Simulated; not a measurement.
# Nd2Cu2Ti6, r2SCAN: a self-consistent calculation at fixed positions

Program: an electronic-structure code (development build), plane waves with its own PAW datasets. The cell is a known structure type with other elements put in, at an estimated volume. It was generated, and needn't be a real material.

## Input

Lengths are in Å, energies in eV and positions fractional. Keys for the starting density, mixing and convergence are left out.

```yaml
crystal:
  lattice:
    - [4.12429729, 4.12429729, 0.0]
    - [6.18644543, 2.06214814, -5.10674236]
    - [2.06214814, 6.18644543, -5.10674236]
  atoms:
    - { symbol: Nd, position: [0.1382, 0.4309, 0.4309] }
    - { symbol: Nd, position: [0.6382, 0.9309, 0.9309] }
    - { symbol: Cu, position: [0.369, 0.8155, 0.8155] }
    - { symbol: Cu, position: [0.869, 0.3155, 0.3155] }
    - { symbol: Ti, position: [0.4144, 0.5428, 0.5428] }
    - { symbol: Ti, position: [0.9144, 0.0428, 0.0428] }
    - { symbol: Ti, position: [0.389, 0.9305, 0.4305] }
    - { symbol: Ti, position: [0.889, 0.4305, 0.9305] }
    - { symbol: Ti, position: [0.389, 0.4305, 0.9305] }
    - { symbol: Ti, position: [0.889, 0.9305, 0.4305] }
kpoints:
  mp_grid: { grid: [5, 4, 4], shift: [0.0, 0.5, 0.5] }
magnetization:
  spin_polarized: true
scf:
  occupations: { method: gaussian, width: 0.2114 }
hamiltonian:
  pseudopotentials: { kind: paw }
  xc: r2scan
basis:
  ecutwfc: 500
```

## Result

- Free energy: -42976.0009 eV per cell, -4297.6001 eV per atom (its zero depends on the PAW datasets)
- Energy extrapolated to zero smearing: -42975.9006 eV per cell
- Valence electrons: 138
- k-points at the start of the run: 40 (the crystal's symmetry wasn't imposed)
- Spin: collinear
- Total spin moment of the cell: about 5.2 μB

Electrons near each atom are the smooth valence density's integral over a sphere (radii in Å: Nd 1.40, Cu 1.40, Ti 1.40). The spheres may overlap, only waves up to 11 Å⁻¹ are summed, and the values aren't ionic charges. The spin moments are the program's own, from other spheres that don't overlap.

| Atom | Electrons | Spin moment, μB |
|---|---|---|
| Nd 1 | 11.64 | 3.18 |
| Nd 2 | 11.64 | 3.18 |
| Cu 3 | 19.02 | 0.01 |
| Cu 4 | 19.02 | 0.01 |
| Ti 5 | 11.37 | -0.35 |
| Ti 6 | 11.37 | -0.35 |
| Ti 7 | 11.18 | -0.17 |
| Ti 8 | 11.18 | -0.17 |
| Ti 9 | 11.18 | -0.16 |
| Ti 10 | 11.18 | -0.16 |

Long-wave Fourier components of the smooth valence density, as its integral over the cell times exp(-iG·r), in electrons:

| h k l | d, Å | Re | Im |
|---|---|---|---|
| 0 1 1 | 5.107 | -18.2 | 0.50 |
| 1 1 0 | 3.824 | 14.1 | -17.6 |
| 1 0 1 | 3.824 | 14.1 | -17.6 |
| 1 1 2 | 3.824 | 14.1 | 17.6 |
| 1 2 1 | 3.824 | 14.1 | 17.6 |
| 0 1 -1 | 2.916 | 27.2 | 0.00 |
| 2 2 2 | 2.916 | 27.2 | 0.00 |
| 1 0 -1 | 2.626 | -19.6 | 28.8 |
| 1 -1 0 | 2.626 | -19.6 | 28.8 |
| 1 2 3 | 2.626 | -19.6 | -28.8 |
| 1 3 2 | 2.626 | -19.6 | -28.8 |
| 0 2 2 | 2.553 | -2.41 | -2.80 |
| 2 1 1 | 2.533 | 15.2 | -40.0 |
| 0 0 2 | 2.533 | 15.2 | 40.0 |

This state isn't known to be the ground state. An open f shell has many self-consistent states, and a run often ends in a higher one.
